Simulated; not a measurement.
# Se2Co, a composed functional: a self-consistent calculation at fixed positions

Program: an electronic-structure code (development build), plane waves with its own PAW datasets. The cell is a known structure type with other elements put in, then strained and with its atoms displaced. It was generated, and needn't be a real material.

## Input

Lengths are in Å, energies in eV and positions fractional. Keys for the starting density, mixing and convergence are left out.

```yaml
crystal:
  lattice:
    - [3.27194, -0.013505, -0.041404]
    - [-1.721168, 0.858471, 6.571395]
    - [1.647666, -2.868947, 0.024438]
  atoms:
    - { symbol: Se, position: [0.707592, 0.24977, 0.717065] }
    - { symbol: Co, position: [0.367113, 0.004374, 0.323514] }
    - { symbol: Se, position: [0.538261, 0.749699, 0.612295] }
kpoints:
  mp_grid: { grid: [6, 3, 6], shift: [0.5, 0.5, 0.5] }
magnetization:
  spin_polarized: true
scf:
  occupations: { method: fermi_dirac }
hamiltonian:
  pseudopotentials: { kind: paw }
  xc: { exchange: { slater: 0.36, rpw86: 0.64 }, correlation: lyp }
basis:
  ecutwfc: 420
```

## Result

- Free energy: -16001.4227 eV per cell, -5333.8076 eV per atom (its zero depends on the PAW datasets)
- Energy extrapolated to zero smearing: -16001.3637 eV per cell
- Valence electrons: 49
- k-points at the start of the run: 54
- Spin: collinear
- Total spin moment of the cell: about 1.0 μB

Electrons near each atom are the smooth valence density's integral over a sphere (radii in Å: Se 1.40, Co 1.39). The spheres may overlap, only waves up to 11 Å⁻¹ are summed, and the values aren't ionic charges. The spin moments are the program's own, from other spheres that don't overlap.

| Atom | Electrons | Spin moment, μB |
|---|---|---|
| Se 1 | 14.92 | 0.01 |
| Co 2 | 16.66 | 0.93 |
| Se 3 | 14.87 | 0.01 |

Long-wave Fourier components of the smooth valence density, as the integral over the cell of the density times exp(-iG·r), in electrons:

| h k l | d, Å | Re | Im |
|---|---|---|---|
| 0 1 0 | 6.562 | 15.8 | -0.43 |
| 0 2 0 | 3.281 | -9.74 | -0.81 |
| 0 0 1 | 2.844 | -15.6 | 6.10 |
| 1 -1 1 | 2.824 | -8.45 | -4.15 |
| 1 0 0 | 2.786 | -20.9 | 3.47 |
| 1 -1 0 | 2.746 | -15.2 | -1.85 |
| 1 0 1 | 2.733 | -7.44 | -1.75 |
| 0 1 -1 | 2.724 | -8.37 | 5.17 |
| 0 1 1 | 2.508 | -2.17 | -15.3 |
| 1 -2 1 | 2.474 | -1.70 | 22.2 |
| 1 1 0 | 2.414 | -0.94 | -14.5 |
| 1 -2 0 | 2.339 | 4.26 | -19.3 |
| 1 1 1 | 2.302 | -0.43 | 23.1 |
| 0 2 -1 | 2.280 | 4.28 | 24.1 |

This state isn't known to be the ground state.
